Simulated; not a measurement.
# O3BaZr, a composed functional: a self-consistent calculation at fixed positions

Program: an electronic-structure code (development build), plane waves with its own PAW datasets. The cell is strained, with displaced atoms. It was generated, and needn't be a real material.

## Input

Lengths are in Å, energies in eV and positions fractional. Keys for the starting density, mixing and convergence are left out.

```yaml
crystal:
  lattice:
    - [4.158643, 0.00522, -0.015421]
    - [0.00522, 4.249836, 0.014213]
    - [-0.015421, 0.014213, 4.192587]
  atoms:
    - { symbol: O, position: [0.024662, 0.522076, 0.481735] }
    - { symbol: O, position: [0.486151, 0.000549, 0.51269] }
    - { symbol: O, position: [0.487582, 0.477441, 0.988143] }
    - { symbol: Ba, position: [0.993078, 0.019706, 0.01314] }
    - { symbol: Zr, position: [0.52711, 0.51248, 0.478143] }
kpoints:
  mp_grid: { grid: [4, 4, 4], shift: [0.5, 0.5, 0.5] }
magnetization:
  spin_polarized: false
scf:
  occupations: { method: fermi_dirac, width: 0.0481 }
  lower_state_search: "off"
hamiltonian:
  pseudopotentials: { kind: paw }
  xc: { exchange: r2scan, correlation: pbe }
basis:
  ecutwfc: 500
```

## Result

- Free energy: -11874.3365 eV per cell, -2374.8673 eV per atom (its zero depends on the PAW datasets)
- Energy extrapolated to zero smearing: -11874.3365 eV per cell
- Valence electrons: 40
- k-points at the start of the run: 32
- Spin: not polarised

Electrons near each atom are the smooth valence density's integral over a sphere (radii in Å: O 0.95, Ba 1.40, Zr 1.40). The spheres may overlap, only waves up to 11 Å⁻¹ are summed, and the values aren't ionic charges.

| Atom | Electrons |
|---|---|
| O 1 | 5.79 |
| O 2 | 5.76 |
| O 3 | 5.77 |
| Ba 4 | 7.37 |
| Zr 5 | 10.35 |

Long-wave Fourier components of the smooth valence density, as its integral over the cell times exp(-iG·r), in electrons:

| h k l | d, Å | Re | Im |
|---|---|---|---|
| 0 1 0 | 4.250 | -7.65 | -0.10 |
| 0 0 1 | 4.192 | -7.63 | -1.32 |
| 1 0 0 | 4.159 | -7.64 | -0.15 |
| 0 1 1 | 2.995 | 4.66 | -1.07 |
| 1 1 0 | 2.976 | 4.47 | 0.24 |
| 0 1 -1 | 2.974 | 4.31 | -3.20 |
| 1 -1 0 | 2.969 | 4.47 | -0.60 |
| 1 0 -1 | 2.963 | 4.32 | 0.63 |
| 1 0 1 | 2.942 | 4.50 | -0.79 |
| 1 -1 -1 | 2.434 | 9.20 | 1.15 |
| 1 1 -1 | 2.427 | 9.16 | 1.35 |
| 1 1 1 | 2.426 | 9.01 | 0.62 |
| 1 -1 1 | 2.411 | 9.12 | 0.43 |
| 0 2 0 | 2.125 | 14.5 | -0.86 |

This state isn't known to be the ground state.
